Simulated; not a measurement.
# Se4Cl4Hg6, r2SCAN: a self-consistent calculation at fixed positions

Program: an electronic-structure code (development build), plane waves with its own PAW datasets. The cell is strained, with displaced atoms. It was generated, and needn't be a real material.

## Input

Lengths are in Å, energies in eV and positions fractional. Keys for the starting density, mixing and convergence are left out.

```yaml
crystal:
  lattice:
    - [-4.610335, 4.668933, 4.777811]
    - [4.528199, -4.529037, 4.555779]
    - [4.468853, 4.387555, -4.637915]
  atoms:
    - { symbol: Se, position: [0.561712, 0.536499, 0.561963] }
    - { symbol: Se, position: [0.478626, 0.966709, 0.935992] }
    - { symbol: Se, position: [0.943687, 0.527601, 0.009438] }
    - { symbol: Se, position: [0.995937, 0.953116, 0.517136] }
    - { symbol: Cl, position: [0.030529, 0.058496, 0.009332] }
    - { symbol: Cl, position: [0.479448, 0.95913, 0.479616] }
    - { symbol: Cl, position: [0.489606, 0.507631, 0.00662] }
    - { symbol: Cl, position: [0.022605, 0.513678, 0.520972] }
    - { symbol: Hg, position: [0.223384, 0.523747, 0.277139] }
    - { symbol: Hg, position: [0.714484, 0.966743, 0.184868] }
    - { symbol: Hg, position: [0.284106, 0.258786, 0.547578] }
    - { symbol: Hg, position: [0.170067, 0.744511, 0.937131] }
    - { symbol: Hg, position: [0.532568, 0.285774, 0.211472] }
    - { symbol: Hg, position: [0.938578, 0.211161, 0.76581] }
kpoints:
  mp_grid: { grid: [3, 3, 3], shift: [0.0, 0.5, 0.5] }
magnetization:
  spin_polarized: false
scf:
  occupations: { method: fermi_dirac }
  lower_state_search: "off"
hamiltonian:
  pseudopotentials: { kind: paw }
  xc: r2scan
basis:
  ecutwfc: 500
```

## Result

- Free energy: -109219.5352 eV per cell, -7801.3954 eV per atom (its zero depends on the PAW datasets)
- Energy extrapolated to zero smearing: -109219.5352 eV per cell
- Valence electrons: 212
- k-points at the start of the run: 14
- Spin: not polarised

Electrons near each atom are the smooth valence density's integral over a sphere (radii in Å: Se 1.40, Cl 1.28, Hg 1.40). The spheres may overlap, only waves up to 11 Å⁻¹ are summed, and the values aren't ionic charges.

| Atom | Electrons |
|---|---|
| Se 1 | 14.92 |
| Se 2 | 15.36 |
| Se 3 | 15.08 |
| Se 4 | 14.88 |
| Cl 5 | 6.21 |
| Cl 6 | 6.17 |
| Cl 7 | 6.19 |
| Cl 8 | 6.19 |
| Hg 9 | 18.49 |
| Hg 10 | 18.68 |
| Hg 11 | 18.51 |
| Hg 12 | 18.59 |
| Hg 13 | 18.55 |
| Hg 14 | 18.58 |

Long-wave Fourier components of the smooth valence density, as its integral over the cell times exp(-iG·r), in electrons:

| h k l | d, Å | Re | Im |
|---|---|---|---|
| 1 0 0 | 6.596 | 2.99 | -17.2 |
| 1 0 -1 | 6.531 | -0.21 | -16.2 |
| 1 -1 0 | 6.480 | -5.03 | 14.2 |
| 0 1 0 | 6.420 | -2.36 | -15.0 |
| 0 1 -1 | 6.401 | 5.41 | 12.7 |
| 0 0 1 | 6.283 | 9.33 | -9.95 |
| 1 1 -1 | 4.665 | -55.5 | -7.63 |
| 1 -1 1 | 4.525 | -52.8 | 0.56 |
| 1 -1 -1 | 4.496 | -57.4 | -5.45 |
| 2 0 -1 | 3.848 | 27.6 | -26.7 |
| 2 -1 0 | 3.798 | -17.2 | 19.8 |
| 2 -1 -1 | 3.777 | -15.2 | 23.8 |
| 1 1 0 | 3.761 | 4.45 | 27.9 |
| 1 1 -2 | 3.729 | -22.6 | -26.5 |

This state isn't known to be the ground state.
